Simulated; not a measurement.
# Se6P2Cd2, r2SCAN: a self-consistent calculation at fixed positions

Program: an electronic-structure code (development build), plane waves with its own PAW datasets. The cell is a known structure type with other elements put in, at an estimated volume. It was generated, and needn't be a real material.

## Input

Lengths are in Å, energies in eV and positions fractional. Keys for the starting density, mixing and convergence are left out.

```yaml
crystal:
  lattice:
    - [0.0, 7.193277, 0.0]
    - [4.13937, -3.596639, 4.706629]
    - [4.13937, 3.596639, -4.706629]
  atoms:
    - { symbol: Se, position: [0.5, 0.3051, 0.3051] }
    - { symbol: Se, position: [0.5, 0.6949, 0.6949] }
    - { symbol: P, position: [0.3372, 0.3372, 0.6628] }
    - { symbol: P, position: [0.6628, 0.6628, 0.3372] }
    - { symbol: Cd, position: [0.0, 0.7351, 0.7351] }
    - { symbol: Cd, position: [0.0, 0.2649, 0.2649] }
    - { symbol: Se, position: [0.4647, 0.222, 0.778] }
    - { symbol: Se, position: [0.9793, 0.222, 0.778] }
    - { symbol: Se, position: [0.5353, 0.778, 0.222] }
    - { symbol: Se, position: [0.0207, 0.778, 0.222] }
kpoints:
  mp_grid: { grid: [3, 3, 3], shift: [0.0, 0.5, 0.5] }
magnetization:
  spin_polarized: false
scf:
  occupations: { method: fermi_dirac }
  lower_state_search: "off"
hamiltonian:
  pseudopotentials: { kind: paw }
  xc: r2scan
basis:
  ecutwfc: 500
```

## Result

- Free energy: -50922.5178 eV per cell, -5092.2518 eV per atom (its zero depends on the PAW datasets)
- Energy extrapolated to zero smearing: -50922.4516 eV per cell
- Valence electrons: 146
- k-points at the start of the run: 8
- Spin: not polarised

Electrons near each atom are the smooth valence density's integral over a sphere (radii in Å: Se 1.40, P 1.39, Cd 1.40). The spheres may overlap, only waves up to 11 Å⁻¹ are summed, and the values aren't ionic charges.

| Atom | Electrons |
|---|---|
| Se 1 | 15.24 |
| Se 2 | 15.24 |
| P 3 | 5.51 |
| P 4 | 5.51 |
| Cd 5 | 18.42 |
| Cd 6 | 18.42 |
| Se 7 | 15.20 |
| Se 8 | 15.20 |
| Se 9 | 15.20 |
| Se 10 | 15.20 |

Long-wave Fourier components of the smooth valence density, as the integral over the cell of the density times exp(-iG·r), in electrons:

| h k l | d, Å | Re | Im |
|---|---|---|---|
| 0 0 1 | 6.217 | -7.00 | 0.00 |
| 0 1 0 | 6.217 | -7.00 | 0.00 |
| 1 0 0 | 5.715 | 3.66 | 0.00 |
| 1 -1 1 | 5.715 | 3.66 | 0.00 |
| 1 -1 0 | 5.430 | 15.9 | 0.00 |
| 1 0 1 | 5.430 | 15.9 | 0.00 |
| 0 1 -1 | 4.707 | 6.59 | 0.00 |
| 0 1 1 | 4.139 | 6.05 | 0.00 |
| 2 -1 1 | 3.597 | 9.78 | 0.00 |
| 1 0 -1 | 3.557 | 1.22 | 0.00 |
| 1 -2 1 | 3.557 | 1.22 | 0.00 |
| 1 -1 2 | 3.557 | 1.22 | 0.00 |
| 1 1 0 | 3.557 | 1.22 | 0.00 |
| 1 0 2 | 3.353 | -12.0 | 0.00 |

This state isn't known to be the ground state.
